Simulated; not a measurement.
# Cs2AlZn, r2SCAN: a self-consistent calculation at fixed positions

Program: an electronic-structure code (development build), plane waves with its own PAW datasets. The cell is a known structure type with other elements put in, then strained and with its atoms displaced. It was generated, and needn't be a real material.

## Input

Lengths are in Å, energies in eV and positions fractional. Keys for the starting density, mixing and convergence are left out.

```yaml
crystal:
  lattice:
    - [4.957266, -0.067573, -0.039607]
    - [-2.537153, 4.220183, -0.006597]
    - [-0.062721, -0.048275, 7.548767]
  atoms:
    - { symbol: Cs, position: [0.654981, 0.332779, 0.161121] }
    - { symbol: Cs, position: [0.318635, 0.665712, 0.61382] }
    - { symbol: Al, position: [0.356623, 0.673576, 0.009175] }
    - { symbol: Zn, position: [0.99568, 0.946401, 0.390102] }
kpoints:
  mp_grid: { grid: [4, 4, 3], shift: [0.0, 0.0, 0.5] }
magnetization:
  spin_polarized: false
scf:
  occupations: { method: fermi_dirac, width: 0.0418 }
  lower_state_search: "off"
hamiltonian:
  pseudopotentials: { kind: paw }
  xc: r2scan
basis:
  ecutwfc: 500
```

## Result

- Free energy: -15233.2786 eV per cell, -3808.3197 eV per atom (its zero depends on the PAW datasets)
- Energy extrapolated to zero smearing: -15233.2681 eV per cell
- Valence electrons: 33
- k-points at the start of the run: 26
- Spin: not polarised

Electrons near each atom are the smooth valence density's integral over a sphere (radii in Å: Cs 1.40, Al 1.40, Zn 1.40). The spheres may overlap, only waves up to 11 Å⁻¹ are summed, and the values aren't ionic charges.

| Atom | Electrons |
|---|---|
| Cs 1 | 6.77 |
| Cs 2 | 6.72 |
| Al 3 | 1.85 |
| Zn 4 | 11.05 |

Long-wave Fourier components of the smooth valence density, as its integral over the cell times exp(-iG·r), in electrons:

| h k l | d, Å | Re | Im |
|---|---|---|---|
| 0 0 1 | 7.548 | -7.84 | -8.75 |
| 1 -1 0 | 4.317 | 3.92 | -2.08 |
| 1 0 0 | 4.213 | 4.36 | -1.22 |
| 0 1 0 | 4.185 | 3.92 | 4.50 |
| 0 0 2 | 3.774 | 1.49 | 1.06 |
| 1 -1 -1 | 3.760 | 0.89 | 4.06 |
| 1 -1 1 | 3.735 | -13.7 | -7.13 |
| 1 0 -1 | 3.712 | -13.3 | 8.83 |
| 0 1 -1 | 3.680 | -3.30 | -1.03 |
| 1 0 1 | 3.647 | -2.19 | -1.24 |
| 0 1 1 | 3.640 | -9.99 | -11.3 |
| 1 -1 -2 | 2.852 | -0.77 | -9.07 |
| 1 0 -2 | 2.840 | 2.61 | -12.0 |
| 1 -1 2 | 2.830 | 4.18 | 11.3 |

This state isn't known to be the ground state.
